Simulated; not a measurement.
# Zr10Si6, r2SCAN: a self-consistent calculation at fixed positions

Program: an electronic-structure code (development build), plane waves with its own PAW datasets. The cell is strained, with displaced atoms. It was generated, and needn't be a real material.

## Input

Lengths are in Å, energies in eV and positions fractional. Keys for the starting density, mixing and convergence are left out.

```yaml
crystal:
  lattice:
    - [8.055293, 0.03014, 0.009718]
    - [-4.001544, 7.074177, -0.069943]
    - [0.006849, -0.052967, 5.623683]
  atoms:
    - { symbol: Zr, position: [0.254442, 0.00081, 0.264836] }
    - { symbol: Zr, position: [0.251743, 0.248157, 0.746501] }
    - { symbol: Zr, position: [0.021754, 0.269473, 0.208294] }
    - { symbol: Zr, position: [0.74133, 0.004108, 0.710822] }
    - { symbol: Zr, position: [0.732804, 0.726029, 0.245022] }
    - { symbol: Zr, position: [0.009926, 0.762756, 0.775045] }
    - { symbol: Zr, position: [0.328883, 0.65785, 0.990384] }
    - { symbol: Zr, position: [0.662543, 0.332392, 0.508668] }
    - { symbol: Zr, position: [0.667454, 0.332574, 0.028833] }
    - { symbol: Zr, position: [0.320732, 0.691449, 0.505678] }
    - { symbol: Si, position: [0.615215, 0.972277, 0.274861] }
    - { symbol: Si, position: [0.608026, 0.61756, 0.763885] }
    - { symbol: Si, position: [0.995597, 0.594319, 0.23982] }
    - { symbol: Si, position: [0.369217, 0.998457, 0.811024] }
    - { symbol: Si, position: [0.386979, 0.403123, 0.257539] }
    - { symbol: Si, position: [0.013321, 0.386281, 0.756661] }
kpoints:
  mp_grid: { grid: [3, 3, 3], shift: [0.0, 0.5, 0.5] }
magnetization:
  spin_polarized: false
scf:
  occupations: { method: fermi_dirac, width: 0.0241 }
  lower_state_search: "off"
hamiltonian:
  pseudopotentials: { kind: paw }
  xc: r2scan
basis:
  ecutwfc: 500
```

## Result

- Free energy: -45796.2637 eV per cell, -2862.2665 eV per atom (its zero depends on the PAW datasets)
- Energy extrapolated to zero smearing: -45796.2583 eV per cell
- Valence electrons: 144
- k-points at the start of the run: 14
- Spin: not polarised

Electrons near each atom are the smooth valence density's integral over a sphere (radii in Å: Zr 1.40, Si 1.40). The spheres may overlap, only waves up to 11 Å⁻¹ are summed, and the values aren't ionic charges.

| Atom | Electrons |
|---|---|
| Zr 1 | 9.91 |
| Zr 2 | 9.96 |
| Zr 3 | 9.98 |
| Zr 4 | 9.93 |
| Zr 5 | 9.99 |
| Zr 6 | 9.93 |
| Zr 7 | 10.26 |
| Zr 8 | 10.12 |
| Zr 9 | 10.18 |
| Zr 10 | 10.21 |
| Si 11 | 3.52 |
| Si 12 | 3.44 |
| Si 13 | 3.53 |
| Si 14 | 3.59 |
| Si 15 | 3.53 |
| Si 16 | 3.50 |

Long-wave Fourier components of the smooth valence density, as the integral over the cell of the density times exp(-iG·r), in electrons:

| h k l | d, Å | Re | Im |
|---|---|---|---|
| 0 1 0 | 7.088 | -4.63 | 0.57 |
| 1 0 0 | 7.026 | -4.60 | -3.28 |
| 1 -1 0 | 6.981 | -5.09 | -0.92 |
| 0 0 1 | 5.623 | 1.76 | -0.51 |
| 0 1 -1 | 4.446 | -3.57 | -4.16 |
| 1 0 -1 | 4.405 | 1.58 | -2.89 |
| 1 -1 1 | 4.404 | 0.13 | 0.06 |
| 1 0 1 | 4.375 | 5.07 | -0.47 |
| 0 1 1 | 4.366 | -5.06 | 2.33 |
| 1 -1 -1 | 4.355 | 2.83 | 0.29 |
| 1 1 0 | 4.089 | 9.17 | -2.21 |
| 1 -2 0 | 4.063 | 8.50 | 0.56 |
| 2 -1 0 | 4.028 | 9.49 | 2.05 |
| 0 2 0 | 3.544 | -24.1 | 1.73 |

This state isn't known to be the ground state.
